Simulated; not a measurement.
# Sn4, PBE: a self-consistent calculation at fixed positions

Program: an electronic-structure code (development build), plane waves with its own PAW datasets. The cell is a known structure type with other elements put in, then strained and with its atoms displaced. It was generated, and needn't be a real material.

## Input

Lengths are in Å, energies in eV and positions fractional. Keys for the starting density, mixing and convergence are left out.

```yaml
crystal:
  lattice:
    - [4.663941, -0.017174, -0.01993]
    - [-0.017174, 4.701292, -0.010502]
    - [-0.01993, -0.010502, 4.7901]
  atoms:
    - { symbol: Sn, position: [0.956378, 0.97391, 0.055152] }
    - { symbol: Sn, position: [0.11899, 0.56937, 0.453245] }
    - { symbol: Sn, position: [0.481954, 0.006924, 0.543285] }
    - { symbol: Sn, position: [0.50719, 0.532973, 0.044337] }
kpoints:
  mp_grid: { grid: [4, 4, 4], shift: [0.5, 0.0, 0.0] }
magnetization:
  spin_polarized: false
scf:
  occupations: { method: cold, width: 0.0331 }
  lower_state_search: "off"
hamiltonian:
  pseudopotentials: { kind: paw }
  xc: pbe
basis:
  ecutwfc: 420
```

## Result

- Free energy: -24095.4461 eV per cell, -6023.8615 eV per atom (its zero depends on the PAW datasets)
- Energy extrapolated to zero smearing: -24095.4460 eV per cell
- Valence electrons: 56
- k-points at the start of the run: 32
- Spin: not polarised

Electrons near each atom are the smooth valence density's integral over a sphere (radii in Å: Sn 1.40). The spheres may overlap, only waves up to 11 Å⁻¹ are summed, and the values aren't ionic charges.

| Atom | Electrons |
|---|---|
| Sn 1 | 12.23 |
| Sn 2 | 12.39 |
| Sn 3 | 12.23 |
| Sn 4 | 12.26 |

Long-wave Fourier components of the smooth valence density, as its integral over the cell times exp(-iG·r), in electrons:

| h k l | d, Å | Re | Im |
|---|---|---|---|
| 0 0 1 | 4.790 | -0.22 | -6.95 |
| 0 1 0 | 4.701 | 1.07 | 8.11 |
| 1 0 0 | 4.664 | -3.16 | -5.14 |
| 0 1 -1 | 3.363 | -3.15 | -4.25 |
| 1 0 -1 | 3.356 | 2.33 | 14.1 |
| 0 1 1 | 3.348 | 1.28 | 4.02 |
| 1 0 1 | 3.327 | 1.16 | 4.68 |
| 1 -1 0 | 3.323 | 0.33 | 3.74 |
| 1 1 0 | 3.299 | 4.38 | 9.06 |
| 1 -1 -1 | 2.734 | 26.4 | 5.32 |
| 1 1 -1 | 2.728 | 20.3 | 0.53 |
| 1 -1 1 | 2.727 | 29.5 | -3.61 |
| 1 1 1 | 2.705 | 25.6 | -10.3 |
| 0 0 2 | 2.395 | 21.5 | -7.34 |

This state isn't known to be the ground state.
